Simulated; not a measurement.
# C2Rb2Pt, r2SCAN with spin-orbit coupling: a self-consistent calculation at fixed positions

Program: an electronic-structure code (development build), plane waves with its own PAW datasets. The cell is a known structure type with other elements put in, at an estimated volume. It was generated, and needn't be a real material.

## Input

Lengths are in Å, energies in eV and positions fractional. Keys for the starting density, mixing and convergence are left out.

```yaml
crystal:
  lattice:
    - [5.540171, 0.0, 0.0]
    - [-2.770085, 4.797929, 0.0]
    - [0.0, 0.0, 5.145871]
  atoms:
    - { symbol: C, position: [0.0, 0.0, 0.3795] }
    - { symbol: C, position: [0.0, 0.0, 0.6205] }
    - { symbol: Rb, position: [0.3333, 0.6667, 0.2683] }
    - { symbol: Rb, position: [0.6667, 0.3333, 0.7317] }
    - { symbol: Pt, position: [0.0, 0.0, 0.0] }
kpoints:
  mp_grid: { grid: [4, 4, 4], shift: [0.0, 0.0, 0.5] }
magnetization:
  noncollinear: true
  spin_orbit: true
scf:
  occupations: { method: fermi_dirac, width: 0.0409 }
hamiltonian:
  pseudopotentials: { kind: paw_fr }
  xc: r2scan
basis:
  ecutwfc: 500
```

## Result

- Free energy: -19563.8229 eV per cell, -3912.7646 eV per atom (its zero depends on the PAW datasets)
- Energy extrapolated to zero smearing: -19563.8229 eV per cell
- Valence electrons: 44
- k-points at the start of the run: 20
- Spin: spinor wavefunctions, with every site's spin moment under 0.01 μB

Electrons near each atom are the smooth valence density's integral over a sphere (radii in Å: C 1.06, Rb 1.40, Pt 1.40). The spheres may overlap, only waves up to 11 Å⁻¹ are summed, and the values aren't ionic charges.

| Atom | Electrons |
|---|---|
| C 1 | 4.42 |
| C 2 | 4.42 |
| Rb 3 | 7.46 |
| Rb 4 | 7.46 |
| Pt 5 | 17.35 |

Long-wave Fourier components of the smooth valence density, as its integral over the cell times exp(-iG·r), in electrons:

| h k l | d, Å | Re | Im |
|---|---|---|---|
| 0 0 1 | 5.146 | 8.73 | 0.00 |
| 0 1 0 | 4.798 | 15.1 | 0.00 |
| 1 0 0 | 4.798 | 15.1 | 0.00 |
| 1 -1 0 | 4.798 | 15.1 | 0.00 |
| 0 1 1 | 3.509 | 17.6 | 0.00 |
| 0 1 -1 | 3.509 | 0.37 | 0.00 |
| 1 0 1 | 3.509 | 0.37 | 0.00 |
| 1 0 -1 | 3.509 | 17.6 | 0.00 |
| 1 -1 1 | 3.509 | 17.6 | 0.00 |
| 1 -1 -1 | 3.509 | 0.37 | 0.00 |
| 1 1 0 | 2.770 | 21.6 | 0.00 |
| 1 -2 0 | 2.770 | 21.6 | 0.00 |
| 2 -1 0 | 2.770 | 21.6 | 0.00 |
| 0 0 2 | 2.573 | 3.10 | 0.00 |

This state isn't known to be the ground state.
